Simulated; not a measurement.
# Zn4Cl8, r2SCAN: a self-consistent calculation at fixed positions

Program: an electronic-structure code (development build), plane waves with its own PAW datasets. The cell is strained, with displaced atoms. It was generated, and needn't be a real material.

## Input

Lengths are in Å, energies in eV and positions fractional. Keys for the starting density, mixing and convergence are left out.

```yaml
crystal:
  lattice:
    - [7.637188, 0.077061, 0.034348]
    - [0.038531, 3.880768, -0.020799]
    - [0.049526, -0.059981, 10.890257]
  atoms:
    - { symbol: Zn, position: [0.962356, 0.006897, 0.021976] }
    - { symbol: Zn, position: [0.506043, 0.964724, 0.984883] }
    - { symbol: Zn, position: [0.278073, 0.52852, 0.489634] }
    - { symbol: Zn, position: [0.736412, 0.493508, 0.495819] }
    - { symbol: Cl, position: [0.022916, 0.50655, 0.120295] }
    - { symbol: Cl, position: [0.502946, 0.456236, 0.139371] }
    - { symbol: Cl, position: [0.961677, 0.596573, 0.641705] }
    - { symbol: Cl, position: [0.499999, 0.515256, 0.615201] }
    - { symbol: Cl, position: [0.228901, 0.944308, 0.37525] }
    - { symbol: Cl, position: [0.769716, 0.970272, 0.39979] }
    - { symbol: Cl, position: [0.24947, 0.936494, 0.864516] }
    - { symbol: Cl, position: [0.736999, 0.046735, 0.896861] }
kpoints:
  mp_grid: { grid: [3, 5, 2], shift: [0.0, 0.0, 0.0] }
magnetization:
  spin_polarized: false
scf:
  occupations: { method: fermi_dirac }
  lower_state_search: "off"
hamiltonian:
  pseudopotentials: { kind: paw }
  xc: r2scan
basis:
  ecutwfc: 500
```

## Result

- Free energy: -21984.9925 eV per cell, -1832.0827 eV per atom (its zero depends on the PAW datasets)
- Energy extrapolated to zero smearing: -21984.9925 eV per cell
- Valence electrons: 104
- k-points at the start of the run: 16
- Spin: not polarised

Electrons near each atom are the smooth valence density's integral over a sphere (radii in Å: Zn 1.40, Cl 1.28). The spheres may overlap, only waves up to 11 Å⁻¹ are summed, and the values aren't ionic charges.

| Atom | Electrons |
|---|---|
| Zn 1 | 11.24 |
| Zn 2 | 11.33 |
| Zn 3 | 11.31 |
| Zn 4 | 11.49 |
| Cl 5 | 6.26 |
| Cl 6 | 6.17 |
| Cl 7 | 6.18 |
| Cl 8 | 6.30 |
| Cl 9 | 6.29 |
| Cl 10 | 6.32 |
| Cl 11 | 6.17 |
| Cl 12 | 6.40 |

Long-wave Fourier components of the smooth valence density, as the integral over the cell of the density times exp(-iG·r), in electrons:

| h k l | d, Å | Re | Im |
|---|---|---|---|
| 0 0 1 | 10.889 | -0.61 | -1.17 |
| 1 0 0 | 7.636 | -2.29 | 3.80 |
| 1 0 1 | 6.279 | 0.61 | -0.93 |
| 1 0 -1 | 6.225 | 3.45 | 3.61 |
| 0 0 2 | 5.445 | 42.1 | 0.61 |
| 1 0 2 | 4.453 | -0.96 | 2.43 |
| 1 0 -2 | 4.414 | -5.78 | 9.71 |
| 0 1 0 | 3.880 | -0.01 | 7.95 |
| 2 0 0 | 3.818 | -0.70 | 5.06 |
| 0 1 -1 | 3.668 | 37.2 | -5.02 |
| 0 1 1 | 3.642 | 32.9 | -2.80 |
| 0 0 3 | 3.630 | -1.97 | -4.20 |
| 2 0 1 | 3.613 | 33.0 | -1.34 |
| 2 0 -1 | 3.593 | 35.9 | -0.94 |

This state isn't known to be the ground state.
